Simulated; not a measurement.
# Cu4Ag4S4, LDA: a self-consistent calculation at fixed positions

Program: an electronic-structure code (development build), plane waves with its own PAW datasets. The cell matches entry 9011277 of the Crystallography Open Database, at 1.028 times its volume per atom.

## Input

Lengths are in Å, energies in eV and positions fractional. Keys for the starting density, mixing and convergence are left out.

```yaml
crystal:
  lattice:
    - [4.080705, 0.0, 0.0]
    - [0.0, 6.652303, 0.0]
    - [0.0, 0.0, 7.988516]
  atoms:
    - { symbol: Cu, position: [0.0, 0.569, 0.72] }
    - { symbol: Cu, position: [0.0, 0.431, 0.22] }
    - { symbol: Cu, position: [0.5, 0.075, 0.738] }
    - { symbol: Cu, position: [0.5, 0.925, 0.238] }
    - { symbol: Ag, position: [0.0, 0.944, 0.5] }
    - { symbol: Ag, position: [0.0, 0.056, 0.0] }
    - { symbol: Ag, position: [0.5, 0.427, 0.9636] }
    - { symbol: Ag, position: [0.5, 0.573, 0.4636] }
    - { symbol: S, position: [0.0, 0.202, 0.712] }
    - { symbol: S, position: [0.0, 0.798, 0.212] }
    - { symbol: S, position: [0.5, 0.722, 0.768] }
    - { symbol: S, position: [0.5, 0.278, 0.268] }
kpoints:
  mp_grid: { grid: [5, 3, 3], shift: [0.5, 0.5, 0.0] }
magnetization:
  spin_polarized: false
scf:
  occupations: { method: fermi_dirac, width: 0.0203 }
  lower_state_search: "off"
hamiltonian:
  pseudopotentials: { kind: paw }
  xc: lda
basis:
  ecutwfc: 420
```

## Result

- Free energy: -59533.8803 eV per cell, -4961.1567 eV per atom (its zero depends on the PAW datasets)
- Energy extrapolated to zero smearing: -59533.8803 eV per cell
- Valence electrons: 176
- k-points at the start of the run: 12
- Spin: not polarised

Electrons near each atom are the smooth valence density's integral over a sphere (radii in Å: Cu 1.40, Ag 1.40, S 1.32). The spheres may overlap, only waves up to 11 Å⁻¹ are summed, and the values aren't ionic charges.

| Atom | Electrons |
|---|---|
| Cu 1 | 18.55 |
| Cu 2 | 18.55 |
| Cu 3 | 18.76 |
| Cu 4 | 18.76 |
| Ag 5 | 18.02 |
| Ag 6 | 18.02 |
| Ag 7 | 17.94 |
| Ag 8 | 17.94 |
| S 9 | 5.49 |
| S 10 | 5.49 |
| S 11 | 5.35 |
| S 12 | 5.35 |

Long-wave Fourier components of the smooth valence density, as the integral over the cell of the density times exp(-iG·r), in electrons:

| h k l | d, Å | Re | Im |
|---|---|---|---|
| 0 1 0 | 6.652 | 2.07 | 0.00 |
| 0 1 1 | 5.112 | 4.15 | -23.7 |
| 0 1 -1 | 5.112 | -4.15 | -23.7 |
| 0 0 2 | 3.994 | -19.5 | -5.39 |
| 1 1 0 | 3.478 | -1.63 | 0.00 |
| 1 -1 0 | 3.478 | -1.63 | 0.00 |
| 0 1 2 | 3.424 | 1.95 | -5.78 |
| 0 1 -2 | 3.424 | 1.95 | 5.78 |
| 0 2 0 | 3.326 | 63.8 | 0.00 |
| 1 1 1 | 3.189 | -17.7 | -0.43 |
| 1 1 -1 | 3.189 | 17.7 | -0.43 |
| 1 -1 1 | 3.189 | 17.7 | 0.43 |
| 1 -1 -1 | 3.189 | -17.7 | 0.43 |
| 0 2 1 | 3.071 | 45.9 | 9.72 |

This state isn't known to be the ground state.
